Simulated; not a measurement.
# OsMgBa2O6, PBE: a self-consistent calculation at fixed positions

Program: an electronic-structure code (development build), plane waves with its own PAW datasets. The cell is a known structure type with other elements put in, at an estimated volume. It was generated, and needn't be a real material.

## Input

Lengths are in Å, energies in eV and positions fractional. Keys for the starting density, mixing and convergence are left out.

```yaml
crystal:
  lattice:
    - [0.0, 4.00718469, 4.00718469]
    - [4.00718469, 0.0, 4.00718469]
    - [4.00718469, 4.00718469, 0.0]
  atoms:
    - { symbol: Os, position: [0.0, 0.0, 0.0], spin: 2.0 }
    - { symbol: Mg, position: [0.5, 0.5, 0.5] }
    - { symbol: Ba, position: [0.25, 0.25, 0.25] }
    - { symbol: Ba, position: [0.75, 0.75, 0.75] }
    - { symbol: O, position: [0.76202935, 0.23797065, 0.23797065] }
    - { symbol: O, position: [0.23797065, 0.76202935, 0.76202935] }
    - { symbol: O, position: [0.23797065, 0.76202935, 0.23797065] }
    - { symbol: O, position: [0.76202935, 0.23797065, 0.76202935] }
    - { symbol: O, position: [0.23797065, 0.23797065, 0.76202935] }
    - { symbol: O, position: [0.76202935, 0.76202935, 0.23797065] }
kpoints:
  mp_grid: { grid: [4, 4, 4], shift: [0.0, 0.0, 0.0] }
magnetization:
  spin_polarized: true
scf:
  occupations: { method: fermi_dirac, width: 0.0282 }
hamiltonian:
  pseudopotentials: { kind: paw }
  xc: pbe
basis:
  ecutwfc: 420
```

## Result

- Free energy: -28619.2266 eV per cell, -2861.9227 eV per atom (its zero depends on the PAW datasets)
- Energy extrapolated to zero smearing: -28619.2199 eV per cell
- Valence electrons: 82
- k-points at the start of the run: 8
- Spin: collinear
- Total spin moment of the cell: about 1.9 μB

Electrons near each atom are the smooth valence density's integral over a sphere (radii in Å: Os 1.40, Mg 1.40, Ba 1.40, O 0.95). The spheres may overlap, only waves up to 11 Å⁻¹ are summed, and the values aren't ionic charges. The spin moments are the program's own, from other spheres that don't overlap.

| Atom | Electrons | Spin moment, μB |
|---|---|---|
| Os 1 | 15.99 | 0.77 |
| Mg 2 | 9.55 | 0.00 |
| Ba 3 | 7.43 | 0.02 |
| Ba 4 | 7.43 | 0.02 |
| O 5 | 5.75 | 0.08 |
| O 6 | 5.75 | 0.08 |
| O 7 | 5.75 | 0.08 |
| O 8 | 5.75 | 0.08 |
| O 9 | 5.75 | 0.08 |
| O 10 | 5.75 | 0.08 |

Long-wave Fourier components of the smooth valence density, as its integral over the cell times exp(-iG·r), in electrons:

| h k l | d, Å | Re | Im |
|---|---|---|---|
| 0 0 1 | 4.627 | 6.18 | 0.00 |
| 0 1 0 | 4.627 | 6.18 | 0.00 |
| 1 0 0 | 4.627 | 6.18 | 0.00 |
| 1 1 1 | 4.627 | 6.18 | 0.00 |
| 0 1 1 | 4.007 | 18.9 | 0.00 |
| 1 0 1 | 4.007 | 18.9 | 0.00 |
| 1 1 0 | 4.007 | 18.9 | 0.00 |
| 0 1 -1 | 2.833 | 12.9 | 0.00 |
| 1 0 -1 | 2.833 | 12.9 | 0.00 |
| 1 1 2 | 2.833 | 12.9 | 0.00 |
| 1 2 1 | 2.833 | 12.9 | 0.00 |
| 1 -1 0 | 2.833 | 12.9 | 0.00 |
| 2 1 1 | 2.833 | 12.9 | 0.00 |
| 0 1 2 | 2.416 | -0.10 | 0.00 |

This state isn't known to be the ground state.
